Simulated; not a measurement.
# Cs3Ga9, a composed functional: a self-consistent calculation at fixed positions

Program: an electronic-structure code (development build), plane waves with its own PAW datasets. The cell matches entry 1525535 of the Crystallography Open Database, at 1.026 times its volume per atom.

## Input

Lengths are in Å, energies in eV and positions fractional. Keys for the starting density, mixing and convergence are left out.

```yaml
crystal:
  lattice:
    - [-3.22407101, 3.22407101, 7.98276552]
    - [3.22407101, -3.22407101, 7.98276552]
    - [3.22407101, 3.22407101, -7.98276552]
  atoms:
    - { symbol: Cs, position: [0.0, 0.0, 0.0] }
    - { symbol: Ga, position: [0.606, 0.299, 0.693] }
    - { symbol: Ga, position: [0.701, 0.394, 0.307] }
    - { symbol: Ga, position: [0.606, 0.913, 0.307] }
    - { symbol: Ga, position: [0.087, 0.394, 0.693] }
    - { symbol: Ga, position: [0.5, 0.5, 0.0] }
    - { symbol: Ga, position: [0.776, 0.562, 0.786] }
    - { symbol: Ga, position: [0.438, 0.224, 0.214] }
    - { symbol: Ga, position: [0.776, 0.99, 0.214] }
    - { symbol: Ga, position: [0.01, 0.224, 0.786] }
    - { symbol: Cs, position: [0.367, 0.867, 0.5] }
    - { symbol: Cs, position: [0.133, 0.633, 0.5] }
kpoints:
  mp_grid: { grid: [3, 3, 4], shift: [0.0, 0.0, 0.0] }
magnetization:
  spin_polarized: false
scf:
  occupations: { method: fermi_dirac }
  lower_state_search: "off"
hamiltonian:
  pseudopotentials: { kind: paw }
  xc:
    exchange: { pbe: { weight: 1.0, kappa: 0.701, mu: 0.1535 } }
    correlation: pbesol
basis:
  ecutwfc: 420
```

## Result

- Free energy: -50660.4839 eV per cell, -4221.7070 eV per atom (its zero depends on the PAW datasets)
- Energy extrapolated to zero smearing: -50660.4451 eV per cell
- Valence electrons: 144
- k-points at the start of the run: 14
- Spin: not polarised

Electrons near each atom are the smooth valence density's integral over a sphere (radii in Å: Cs 1.40, Ga 1.40). The spheres may overlap, only waves up to 11 Å⁻¹ are summed, and the values aren't ionic charges.

| Atom | Electrons |
|---|---|
| Cs 1 | 6.68 |
| Ga 2 | 11.93 |
| Ga 3 | 11.93 |
| Ga 4 | 11.94 |
| Ga 5 | 11.94 |
| Ga 6 | 11.99 |
| Ga 7 | 11.86 |
| Ga 8 | 11.86 |
| Ga 9 | 11.86 |
| Ga 10 | 11.86 |
| Cs 11 | 6.72 |
| Cs 12 | 6.72 |

Long-wave Fourier components of the smooth valence density, as its integral over the cell times exp(-iG·r), in electrons:

| h k l | d, Å | Re | Im |
|---|---|---|---|
| 1 1 -1 | 7.983 | -16.6 | 0.00 |
| 1 0 -1 | 5.979 | -12.5 | -27.7 |
| 0 1 0 | 5.979 | -12.5 | -27.7 |
| 0 1 -1 | 5.979 | -12.5 | 27.7 |
| 1 0 0 | 5.979 | -12.5 | 27.7 |
| 1 -1 0 | 4.559 | 0.14 | 0.00 |
| 0 0 1 | 4.559 | 0.14 | 0.00 |
| 1 2 -2 | 4.104 | -12.2 | 5.85 |
| 1 2 -1 | 4.104 | -12.2 | -5.86 |
| 2 1 -2 | 4.104 | -12.2 | -5.85 |
| 2 1 -1 | 4.104 | -12.2 | 5.86 |
| 2 2 -2 | 3.991 | 1.99 | 0.00 |
| 0 2 -1 | 3.959 | 3.52 | 0.00 |
| 1 1 0 | 3.959 | 3.52 | 0.00 |

This state isn't known to be the ground state.
